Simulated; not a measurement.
# ErO2H2, r2SCAN: a self-consistent calculation at fixed positions

Program: an electronic-structure code (development build), plane waves with its own PAW datasets. The system is an isolated atom, molecule or cluster in a periodic box.

## Input

Lengths are in Å, energies in eV and positions fractional. Keys for the starting density, mixing and convergence are left out.

```yaml
crystal:
  lattice:
    - [11.77003, 0.0, 0.0]
    - [0.0, 14.965393, 0.0]
    - [0.0, 0.0, 12.011271]
  atoms:
    - { symbol: Er, position: [0.540086882, 0.482603605, 0.486836062] }
    - { symbol: O, position: [0.487824548, 0.332541404, 0.573339052] }
    - { symbol: H, position: [0.409989361, 0.322449728, 0.598245111] }
    - { symbol: O, position: [0.590010639, 0.635194753, 0.402357586] }
    - { symbol: H, position: [0.529321126, 0.677550272, 0.401754889] }
kpoints:
  mp_grid: { grid: [1, 1, 1], shift: [0.0, 0.0, 0.0] }
magnetization:
  spin_polarized: false
scf:
  occupations: { method: fermi_dirac, width: 0.0437 }
  lower_state_search: standard
hamiltonian:
  pseudopotentials: { kind: paw }
  xc: r2scan
basis:
  ecutwfc: 500
```

## Result

- Free energy: -13263.8614 eV per cell, -2652.7723 eV per atom (its zero depends on the PAW datasets)
- Energy extrapolated to zero smearing: -13263.7788 eV per cell
- Valence electrons: 36
- k-points at the start of the run: 1
- Spin: not polarised

Electrons near each atom are the smooth valence density's integral over a sphere (radii in Å: Er 1.40, O 0.95, H 0.66). The spheres may overlap, only waves up to 11 Å⁻¹ are summed, and the values aren't ionic charges.

| Atom | Electrons |
|---|---|
| Er 1 | 19.87 |
| O 2 | 5.74 |
| H 3 | 1.04 |
| O 4 | 5.76 |
| H 5 | 1.09 |

Long-wave Fourier components of the smooth valence density, as its integral over the cell times exp(-iG·r), in electrons:

| h k l | d, Å | Re | Im |
|---|---|---|---|
| 0 1 0 | 14.965 | -28.8 | -3.00 |
| 0 0 1 | 12.011 | -32.8 | -2.54 |
| 1 0 0 | 11.770 | -33.3 | 7.82 |
| 0 1 1 | 9.367 | 32.7 | 5.91 |
| 0 1 -1 | 9.367 | 20.8 | 0.55 |
| 1 1 0 | 9.252 | 23.7 | -3.30 |
| 1 -1 0 | 9.252 | 29.7 | -10.4 |
| 1 0 1 | 8.407 | 33.3 | -5.16 |
| 1 0 -1 | 8.407 | 27.5 | -8.97 |
| 0 2 0 | 7.483 | 14.1 | 3.33 |
| 1 1 1 | 7.329 | -29.8 | 1.60 |
| 1 1 -1 | 7.329 | -15.3 | 3.74 |
| 1 -1 1 | 7.329 | -23.9 | 6.57 |
| 1 -1 -1 | 7.329 | -30.6 | 13.3 |

This state isn't known to be the ground state.
